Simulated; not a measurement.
# Yb2B2O6, RPBE: a self-consistent calculation at fixed positions

Program: an electronic-structure code (development build), plane waves with its own PAW datasets. The cell is strained, with displaced atoms. It was generated, and needn't be a real material.

## Input

Lengths are in Å, energies in eV and positions fractional. Keys for the starting density, mixing and convergence are left out.

```yaml
crystal:
  lattice:
    - [2.365708, 4.0945, 0.000585]
    - [-2.37311, 4.098774, -0.001305]
    - [0.004555, -2.73155, 5.221963]
  atoms:
    - { symbol: Yb, position: [0.009553, 0.004569, 0.996244] }
    - { symbol: Yb, position: [0.501519, 0.488451, 0.500458] }
    - { symbol: B, position: [0.256082, 0.242596, 0.760112] }
    - { symbol: B, position: [0.761879, 0.746141, 0.253178] }
    - { symbol: O, position: [0.524024, 0.241041, 0.741321] }
    - { symbol: O, position: [0.975799, 0.525505, 0.748611] }
    - { symbol: O, position: [0.234065, 0.977951, 0.744882] }
    - { symbol: O, position: [0.469465, 0.747409, 0.239954] }
    - { symbol: O, position: [0.038757, 0.45712, 0.251533] }
    - { symbol: O, position: [0.716555, 0.053774, 0.229329] }
kpoints:
  mp_grid: { grid: [5, 5, 4], shift: [0.5, 0.5, 0.5] }
magnetization:
  spin_polarized: false
scf:
  occupations: { method: gaussian, width: 0.0404 }
  lower_state_search: "off"
hamiltonian:
  pseudopotentials: { kind: paw }
  xc: rpbe
basis:
  ecutwfc: 420
```

## Result

- Free energy: -31353.2759 eV per cell, -3135.3276 eV per atom (its zero depends on the PAW datasets)
- Energy extrapolated to zero smearing: -31353.2669 eV per cell
- Valence electrons: 90
- k-points at the start of the run: 50
- Spin: not polarised

Electrons near each atom are the smooth valence density's integral over a sphere (radii in Å: Yb 1.40, B 1.15, O 0.95). The spheres may overlap, only waves up to 11 Å⁻¹ are summed, and the values aren't ionic charges.

| Atom | Electrons |
|---|---|
| Yb 1 | 22.49 |
| Yb 2 | 22.44 |
| B 3 | 6.37 |
| B 4 | 5.47 |
| O 5 | 6.03 |
| O 6 | 5.99 |
| O 7 | 6.07 |
| O 8 | 5.97 |
| O 9 | 6.01 |
| O 10 | 5.93 |

Long-wave Fourier components of the smooth valence density, as the integral over the cell of the density times exp(-iG·r), in electrons:

| h k l | d, Å | Re | Im |
|---|---|---|---|
| 0 0 1 | 5.222 | 0.58 | 0.61 |
| 0 1 0 | 3.970 | 0.19 | -3.47 |
| 1 0 0 | 3.966 | -0.61 | -1.73 |
| 1 1 -1 | 3.963 | 0.21 | -3.06 |
| 0 1 -1 | 3.637 | 28.1 | 0.05 |
| 1 0 -1 | 3.631 | 26.6 | -2.48 |
| 1 1 0 | 3.630 | 26.3 | -0.32 |
| 0 1 1 | 2.833 | 39.1 | 1.82 |
| 1 0 1 | 2.832 | 38.9 | 1.04 |
| 1 1 -2 | 2.831 | 38.7 | -0.51 |
| 0 0 2 | 2.611 | 3.37 | -1.51 |
| 0 1 -2 | 2.491 | 0.15 | 0.16 |
| 1 1 1 | 2.488 | -0.05 | -1.66 |
| 1 0 -2 | 2.488 | -0.53 | -1.87 |

This state isn't known to be the ground state.
